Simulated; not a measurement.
# Ru3Si2La, PBE: a self-consistent calculation at fixed positions

Program: an electronic-structure code (development build), plane waves with its own PAW datasets. The cell is a known structure type with other elements put in, then strained and with its atoms displaced. It was generated, and needn't be a real material.

## Input

Lengths are in Å, energies in eV and positions fractional. Keys for the starting density, mixing and convergence are left out.

```yaml
crystal:
  lattice:
    - [6.011265, -0.064173, 0.036365]
    - [-3.061208, 5.228717, -0.065985]
    - [0.020195, -0.030654, 3.347319]
  atoms:
    - { symbol: Ru, position: [0.509534, 0.004571, 0.500617] }
    - { symbol: Ru, position: [0.503112, 0.497081, 0.488376] }
    - { symbol: Ru, position: [0.994282, 0.499836, 0.496884] }
    - { symbol: Si, position: [0.332515, 0.655266, 0.990366] }
    - { symbol: Si, position: [0.671845, 0.339109, 0.006602] }
    - { symbol: La, position: [0.998391, 0.99799, 0.999852] }
kpoints:
  mp_grid: { grid: [4, 4, 5], shift: [0.5, 0.0, 0.0] }
magnetization:
  spin_polarized: false
scf:
  occupations: { method: fermi_dirac }
  lower_state_search: "off"
hamiltonian:
  pseudopotentials: { kind: paw }
  xc: pbe
basis:
  ecutwfc: 420
```

## Result

- Free energy: -25161.4433 eV per cell, -4193.5739 eV per atom (its zero depends on the PAW datasets)
- Energy extrapolated to zero smearing: -25161.3857 eV per cell
- Valence electrons: 67
- k-points at the start of the run: 40
- Spin: not polarised

Electrons near each atom are the smooth valence density's integral over a sphere (radii in Å: Ru 1.40, Si 1.40, La 1.40). The spheres may overlap, only waves up to 11 Å⁻¹ are summed, and the values aren't ionic charges.

| Atom | Electrons |
|---|---|
| Ru 1 | 15.27 |
| Ru 2 | 15.35 |
| Ru 3 | 15.37 |
| Si 4 | 3.94 |
| Si 5 | 4.13 |
| La 6 | 8.19 |

Long-wave Fourier components of the smooth valence density, as its integral over the cell times exp(-iG·r), in electrons:

| h k l | d, Å | Re | Im |
|---|---|---|---|
| 1 -1 0 | 5.251 | -8.35 | -0.51 |
| 0 1 0 | 5.195 | -8.73 | -0.61 |
| 1 0 0 | 5.155 | -8.37 | 1.67 |
| 0 0 1 | 3.347 | -24.2 | -0.92 |
| 1 -2 0 | 3.029 | -3.72 | 0.72 |
| 2 -1 0 | 3.005 | -3.75 | -1.08 |
| 1 1 0 | 2.974 | -3.74 | 0.58 |
| 1 -1 1 | 2.848 | 11.9 | -0.14 |
| 0 1 -1 | 2.837 | 11.9 | -0.42 |
| 1 0 1 | 2.808 | 11.8 | -0.55 |
| 1 0 -1 | 2.806 | 11.6 | -1.45 |
| 1 -1 -1 | 2.798 | 11.9 | 0.92 |
| 0 1 1 | 2.791 | 11.5 | 1.34 |
| 2 -2 0 | 2.625 | 27.4 | -0.52 |

This state isn't known to be the ground state.
